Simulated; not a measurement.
# Se2PrRb, r2SCAN: a self-consistent calculation at fixed positions

Program: an electronic-structure code (development build), plane waves with its own PAW datasets. The cell is strained, with displaced atoms. It was generated, and needn't be a real material.

## Input

Lengths are in Å, energies in eV and positions fractional. Keys for the starting density, mixing and convergence are left out.

```yaml
crystal:
  lattice:
    - [4.367712, -0.060578, -0.031613]
    - [-2.236318, 3.676005, 0.030433]
    - [-2.258614, 1.276125, 7.776795]
  atoms:
    - { symbol: Se, position: [0.232463, 0.773436, 0.713948] }
    - { symbol: Se, position: [0.774804, 0.241569, 0.300561] }
    - { symbol: Pr, position: [0.486647, 0.492544, 0.490486] }
    - { symbol: Rb, position: [0.988006, 0.995234, 0.998439] }
kpoints:
  mp_grid: { grid: [5, 5, 3], shift: [0.0, 0.0, 0.0] }
magnetization:
  spin_polarized: true
scf:
  occupations: { method: fermi_dirac }
hamiltonian:
  pseudopotentials: { kind: paw }
  xc: r2scan
basis:
  ecutwfc: 500
```

## Result

- Free energy: -21190.9127 eV per cell, -5297.7282 eV per atom (its zero depends on the PAW datasets)
- Energy extrapolated to zero smearing: -21190.9090 eV per cell
- Valence electrons: 54
- k-points at the start of the run: 38
- Spin: collinear
- Total spin moment of the cell: about 2.0 μB

Electrons near each atom are the smooth valence density's integral over a sphere (radii in Å: Se 1.40, Pr 1.40, Rb 1.40). The spheres may overlap, only waves up to 11 Å⁻¹ are summed, and the values aren't ionic charges. The spin moments are the program's own, from other spheres that don't overlap.

| Atom | Electrons | Spin moment, μB |
|---|---|---|
| Se 1 | 15.13 | -0.04 |
| Se 2 | 15.20 | -0.04 |
| Pr 3 | 10.36 | 2.02 |
| Rb 4 | 7.48 | 0.00 |

Long-wave Fourier components of the smooth valence density, as its integral over the cell times exp(-iG·r), in electrons:

| h k l | d, Å | Re | Im |
|---|---|---|---|
| 0 0 1 | 7.755 | -11.5 | -0.17 |
| 0 0 2 | 3.878 | -8.72 | 2.97 |
| 1 -1 -1 | 3.753 | -0.97 | 0.42 |
| 1 0 0 | 3.649 | 1.43 | -0.28 |
| 0 1 0 | 3.596 | 0.64 | -0.30 |
| 1 -1 0 | 3.589 | -11.7 | -0.09 |
| 1 0 -1 | 3.534 | -12.1 | -0.04 |
| 0 1 1 | 3.486 | -11.9 | 3.12 |
| 1 -1 -2 | 3.201 | 32.3 | 2.14 |
| 1 0 1 | 3.110 | 30.8 | -0.21 |
| 0 1 -1 | 3.078 | 30.9 | -0.01 |
| 1 -1 1 | 2.916 | 9.05 | -0.53 |
| 1 0 -2 | 2.908 | 7.20 | 1.00 |
| 0 1 2 | 2.880 | 7.80 | -1.97 |

This state isn't known to be the ground state. An open f shell has many self-consistent states, and a run often ends in a higher one.
